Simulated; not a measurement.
# Y2Mn2O6, PBE: a self-consistent calculation at fixed positions

Program: an electronic-structure code (development build), plane waves with its own PAW datasets. The cell is strained, with displaced atoms. It was generated, and needn't be a real material.

## Input

Lengths are in Å, energies in eV and positions fractional. Keys for the starting density, mixing and convergence are left out.

```yaml
crystal:
  lattice:
    - [1.789786, 3.087375, 0.008496]
    - [-3.617461, 0.021869, -0.039308]
    - [0.122939, -0.040297, 11.570775]
  atoms:
    - { symbol: "Y", position: [0.000222, 0.992775, 0.998041] }
    - { symbol: "Y", position: [0.983057, 0.998093, 0.501368] }
    - { symbol: Mn, position: [0.676998, 0.312473, 0.248632] }
    - { symbol: Mn, position: [0.354735, 0.666689, 0.750718] }
    - { symbol: O, position: [0.986961, 0.975689, 0.249972] }
    - { symbol: O, position: [0.00443, 0.017105, 0.74287] }
    - { symbol: O, position: [0.647621, 0.345141, 0.081317] }
    - { symbol: O, position: [0.3387, 0.683292, 0.586169] }
    - { symbol: O, position: [0.662935, 0.331297, 0.408585] }
    - { symbol: O, position: [0.313343, 0.676999, 0.918103] }
kpoints:
  mp_grid: { grid: [6, 6, 2], shift: [0.5, 0.0, 0.5] }
magnetization:
  spin_polarized: false
scf:
  occupations: { method: fermi_dirac }
  lower_state_search: "off"
hamiltonian:
  pseudopotentials: { kind: paw }
  xc: pbe
basis:
  ecutwfc: 420
```

## Result

- Free energy: -18907.0899 eV per cell, -1890.7090 eV per atom (its zero depends on the PAW datasets)
- Energy extrapolated to zero smearing: -18906.8334 eV per cell
- Valence electrons: 88
- k-points at the start of the run: 36
- Spin: not polarised

Electrons near each atom are the smooth valence density's integral over a sphere (radii in Å: Y 1.40, Mn 1.40, O 0.95). The spheres may overlap, only waves up to 11 Å⁻¹ are summed, and the values aren't ionic charges.

| Atom | Electrons |
|---|---|
| Y 1 | 9.05 |
| Y 2 | 8.96 |
| Mn 3 | 14.91 |
| Mn 4 | 14.83 |
| O 5 | 5.56 |
| O 6 | 5.57 |
| O 7 | 5.74 |
| O 8 | 5.75 |
| O 9 | 5.74 |
| O 10 | 5.75 |

Long-wave Fourier components of the smooth valence density, as its integral over the cell times exp(-iG·r), in electrons:

| h k l | d, Å | Re | Im |
|---|---|---|---|
| 0 0 1 | 11.569 | 0.22 | 0.06 |
| 0 0 2 | 5.784 | -9.68 | -0.38 |
| 0 0 3 | 3.856 | 1.63 | 0.51 |
| 0 1 0 | 3.140 | 1.99 | 0.45 |
| 1 -1 0 | 3.107 | -0.30 | 1.05 |
| 1 0 0 | 3.098 | -0.51 | 1.36 |
| 0 1 -1 | 3.047 | 24.9 | 0.77 |
| 0 1 1 | 3.014 | -26.3 | -0.38 |
| 1 -1 1 | 3.012 | -26.0 | 0.68 |
| 1 0 -1 | 2.998 | -25.9 | 0.18 |
| 1 -1 -1 | 2.990 | 25.7 | -3.58 |
| 1 0 1 | 2.987 | 25.6 | -2.06 |
| 0 0 4 | 2.892 | 29.4 | 0.62 |
| 0 1 -2 | 2.785 | 5.71 | 1.34 |

This state isn't known to be the ground state.
